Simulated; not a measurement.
# CaCuC2O6, r2SCAN: a self-consistent calculation at fixed positions

Program: an electronic-structure code (development build), plane waves with its own PAW datasets. The cell is a known structure type with other elements put in, at an estimated volume. It was generated, and needn't be a real material.

## Input

Lengths are in Å, energies in eV and positions fractional. Keys for the starting density, mixing and convergence are left out.

```yaml
crystal:
  lattice:
    - [2.38713411, 4.13463382, 0.0]
    - [-2.38713411, 4.13463382, 0.0]
    - [-2.38713411, 1.37820827, 5.29812837]
  atoms:
    - { symbol: Ca, position: [0.0, 0.0, 0.0] }
    - { symbol: Cu, position: [0.5, 0.0, 0.5] }
    - { symbol: C, position: [0.2429, 0.5142, 0.7287] }
    - { symbol: C, position: [0.7571, 0.4858, 0.2713] }
    - { symbol: O, position: [0.4924, 0.2294, 0.7317] }
    - { symbol: O, position: [0.2782, 0.7607, 0.7317] }
    - { symbol: O, position: [0.9611, 0.5465, 0.7317] }
    - { symbol: O, position: [0.5076, 0.7706, 0.2683] }
    - { symbol: O, position: [0.7218, 0.2393, 0.2683] }
    - { symbol: O, position: [0.0389, 0.4535, 0.2683] }
kpoints:
  mp_grid: { grid: [5, 5, 4], shift: [0.0, 0.5, 0.5] }
magnetization:
  spin_polarized: false
scf:
  occupations: { method: fermi_dirac, width: 0.061 }
  lower_state_search: "off"
hamiltonian:
  pseudopotentials: { kind: paw }
  xc: r2scan
basis:
  ecutwfc: 500
```

## Result

- Free energy: -12369.4228 eV per cell, -1236.9423 eV per atom (its zero depends on the PAW datasets)
- Energy extrapolated to zero smearing: -12369.3570 eV per cell
- Valence electrons: 73
- k-points at the start of the run: 50
- Spin: not polarised

Electrons near each atom are the smooth valence density's integral over a sphere (radii in Å: Ca 1.40, Cu 1.40, C 1.06, O 0.95). The spheres may overlap, only waves up to 11 Å⁻¹ are summed, and the values aren't ionic charges.

| Atom | Electrons |
|---|---|
| Ca 1 | 8.51 |
| Cu 2 | 18.68 |
| C 3 | 6.08 |
| C 4 | 6.08 |
| O 5 | 6.02 |
| O 6 | 6.02 |
| O 7 | 6.02 |
| O 8 | 6.02 |
| O 9 | 6.02 |
| O 10 | 6.02 |

Long-wave Fourier components of the smooth valence density, as its integral over the cell times exp(-iG·r), in electrons:

| h k l | d, Å | Re | Im |
|---|---|---|---|
| 0 0 1 | 5.298 | -13.9 | 0.00 |
| 1 0 0 | 4.002 | -11.0 | 0.00 |
| 0 1 1 | 4.002 | -11.0 | 0.00 |
| 1 1 0 | 4.002 | -11.0 | 0.00 |
| 1 1 1 | 3.668 | 9.75 | 0.00 |
| 0 1 0 | 3.668 | 9.75 | 0.00 |
| 1 0 -1 | 3.668 | 9.75 | 0.00 |
| 1 0 1 | 2.865 | 30.2 | 0.00 |
| 0 1 2 | 2.865 | 30.2 | 0.00 |
| 1 1 -1 | 2.865 | 30.2 | 0.00 |
| 0 0 2 | 2.649 | -8.79 | 0.00 |
| 1 1 2 | 2.520 | -4.84 | 0.00 |
| 1 0 -2 | 2.520 | -4.84 | 0.00 |
| 0 1 -1 | 2.520 | -4.84 | 0.00 |

This state isn't known to be the ground state.
